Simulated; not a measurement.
# CsAgRb2Br6, PBE with spin-orbit coupling: a self-consistent calculation at fixed positions

Program: an electronic-structure code (development build), plane waves with its own PAW datasets. The cell is a known structure type with other elements put in, at an estimated volume. It was generated, and needn't be a real material.

## Input

Lengths are in Å, energies in eV and positions fractional. Keys for the starting density, mixing and convergence are left out.

```yaml
crystal:
  lattice:
    - [0.0, 5.742974, 5.742974]
    - [5.742974, 0.0, 5.742974]
    - [5.742974, 5.742974, 0.0]
  atoms:
    - { symbol: Cs, position: [0.0, 0.0, 0.0] }
    - { symbol: Ag, position: [0.5, 0.5, 0.5] }
    - { symbol: Rb, position: [0.25, 0.25, 0.25] }
    - { symbol: Rb, position: [0.75, 0.75, 0.75] }
    - { symbol: Br, position: [0.25055, 0.74945, 0.25055] }
    - { symbol: Br, position: [0.25055, 0.74945, 0.74945] }
    - { symbol: Br, position: [0.74945, 0.25055, 0.74945] }
    - { symbol: Br, position: [0.74945, 0.25055, 0.25055] }
    - { symbol: Br, position: [0.25055, 0.25055, 0.74945] }
    - { symbol: Br, position: [0.74945, 0.74945, 0.25055] }
kpoints:
  mp_grid: { grid: [3, 3, 3], shift: [0.0, 0.0, 0.0] }
magnetization:
  noncollinear: true
  spin_orbit: true
scf:
  occupations: { method: fermi_dirac }
hamiltonian:
  pseudopotentials: { kind: paw_fr }
  xc: pbe
basis:
  ecutwfc: 420
```

## Result

- Free energy: -36513.3427 eV per cell, -3651.3343 eV per atom (its zero depends on the PAW datasets)
- Energy extrapolated to zero smearing: -36513.2811 eV per cell
- Valence electrons: 88
- k-points at the start of the run: 4
- Spin: spinor wavefunctions, with every site's spin moment under 0.01 μB

Electrons near each atom are the smooth valence density's integral over a sphere (radii in Å: Cs 1.40, Ag 1.40, Rb 1.40, Br 1.40). The spheres may overlap, only waves up to 11 Å⁻¹ are summed, and the values aren't ionic charges.

| Atom | Electrons |
|---|---|
| Cs 1 | 6.83 |
| Ag 2 | 17.76 |
| Rb 3 | 7.41 |
| Rb 4 | 7.41 |
| Br 5 | 6.04 |
| Br 6 | 6.04 |
| Br 7 | 6.04 |
| Br 8 | 6.04 |
| Br 9 | 6.04 |
| Br 10 | 6.04 |

Long-wave Fourier components of the smooth valence density, as its integral over the cell times exp(-iG·r), in electrons:

| h k l | d, Å | Re | Im |
|---|---|---|---|
| 0 0 1 | 6.631 | -10.4 | 0.00 |
| 0 1 0 | 6.631 | -10.4 | 0.00 |
| 1 0 0 | 6.631 | -10.4 | 0.00 |
| 1 1 1 | 6.631 | -10.4 | 0.00 |
| 0 1 1 | 5.743 | 20.5 | 0.00 |
| 1 0 1 | 5.743 | 20.5 | 0.00 |
| 1 1 0 | 5.743 | 20.5 | 0.00 |
| 0 1 -1 | 4.061 | 22.0 | 0.00 |
| 1 0 -1 | 4.061 | 22.0 | 0.00 |
| 1 1 2 | 4.061 | 22.0 | 0.00 |
| 1 2 1 | 4.061 | 22.0 | 0.00 |
| 1 -1 0 | 4.061 | 22.0 | 0.00 |
| 2 1 1 | 4.061 | 22.0 | 0.00 |
| 0 1 2 | 3.463 | -9.90 | 0.00 |

This state isn't known to be the ground state.
